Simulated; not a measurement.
# O9Si6, r2SCAN: a self-consistent calculation at fixed positions

Program: an electronic-structure code (development build), plane waves with its own PAW datasets. The cell is a known structure type with other elements put in, then strained and with its atoms displaced. It was generated, and needn't be a real material.

## Input

Lengths are in Å, energies in eV and positions fractional. Keys for the starting density, mixing and convergence are left out.

```yaml
crystal:
  lattice:
    - [2.493437, 4.332461, -0.021617]
    - [-2.547076, 4.36343, -0.014519]
    - [-0.013654, -0.04013, 9.665342]
  atoms:
    - { symbol: O, position: [0.604266, 0.529221, 0.127165] }
    - { symbol: O, position: [0.896807, 0.548, 0.462748] }
    - { symbol: O, position: [0.54461, 0.85154, 0.806673] }
    - { symbol: O, position: [0.152473, 0.462311, 0.875178] }
    - { symbol: O, position: [0.492822, 0.33602, 0.530497] }
    - { symbol: O, position: [0.392881, 0.153043, 0.210859] }
    - { symbol: O, position: [0.17142, 0.847011, 0.342207] }
    - { symbol: O, position: [0.014877, 0.148183, 0.671695] }
    - { symbol: O, position: [0.793525, 0.049657, 0.001435] }
    - { symbol: Si, position: [0.407599, 0.809459, 0.219968] }
    - { symbol: Si, position: [0.777112, 0.365346, 0.558811] }
    - { symbol: Si, position: [0.823406, 0.770325, 0.875244] }
    - { symbol: Si, position: [0.218711, 0.197123, 0.771976] }
    - { symbol: Si, position: [0.202371, 0.573774, 0.437659] }
    - { symbol: Si, position: [0.553647, 0.268911, 0.105114] }
kpoints:
  mp_grid: { grid: [4, 4, 2], shift: [0.0, 0.5, 0.5] }
magnetization:
  spin_polarized: false
scf:
  occupations: { method: fermi_dirac, width: 0.0115 }
  lower_state_search: "off"
hamiltonian:
  pseudopotentials: { kind: paw }
  xc: r2scan
basis:
  ecutwfc: 500
```

## Result

- Free energy: -8945.1512 eV per cell, -596.3434 eV per atom (its zero depends on the PAW datasets)
- Energy extrapolated to zero smearing: -8945.1474 eV per cell
- Valence electrons: 78
- k-points at the start of the run: 16
- Spin: not polarised

Electrons near each atom are the smooth valence density's integral over a sphere (radii in Å: O 0.95, Si 1.40). The spheres may overlap, only waves up to 11 Å⁻¹ are summed, and the values aren't ionic charges.

| Atom | Electrons |
|---|---|
| O 1 | 6.14 |
| O 2 | 5.96 |
| O 3 | 6.08 |
| O 4 | 6.00 |
| O 5 | 6.03 |
| O 6 | 5.93 |
| O 7 | 5.96 |
| O 8 | 6.09 |
| O 9 | 5.94 |
| Si 10 | 6.19 |
| Si 11 | 6.76 |
| Si 12 | 6.74 |
| Si 13 | 6.58 |
| Si 14 | 6.24 |
| Si 15 | 7.49 |

Long-wave Fourier components of the smooth valence density, as its integral over the cell times exp(-iG·r), in electrons:

| h k l | d, Å | Re | Im |
|---|---|---|---|
| 0 0 1 | 9.665 | 0.00 | 0.02 |
| 0 0 2 | 4.832 | 0.58 | 1.53 |
| 0 1 0 | 4.384 | -2.40 | -5.35 |
| 1 1 0 | 4.348 | -1.72 | 0.46 |
| 1 0 0 | 4.337 | -3.54 | -0.66 |
| 0 1 -1 | 3.995 | 3.03 | 0.12 |
| 0 1 1 | 3.990 | 10.1 | 2.74 |
| 1 1 -1 | 3.977 | -5.39 | 11.6 |
| 1 0 -1 | 3.967 | -3.26 | -3.05 |
| 1 1 1 | 3.953 | -1.65 | -3.38 |
| 1 0 1 | 3.947 | -9.32 | 12.6 |
| 0 1 -2 | 3.250 | 2.90 | -3.04 |
| 1 1 -2 | 3.246 | 11.7 | 21.4 |
| 0 1 2 | 3.244 | -24.2 | -3.77 |

This state isn't known to be the ground state.
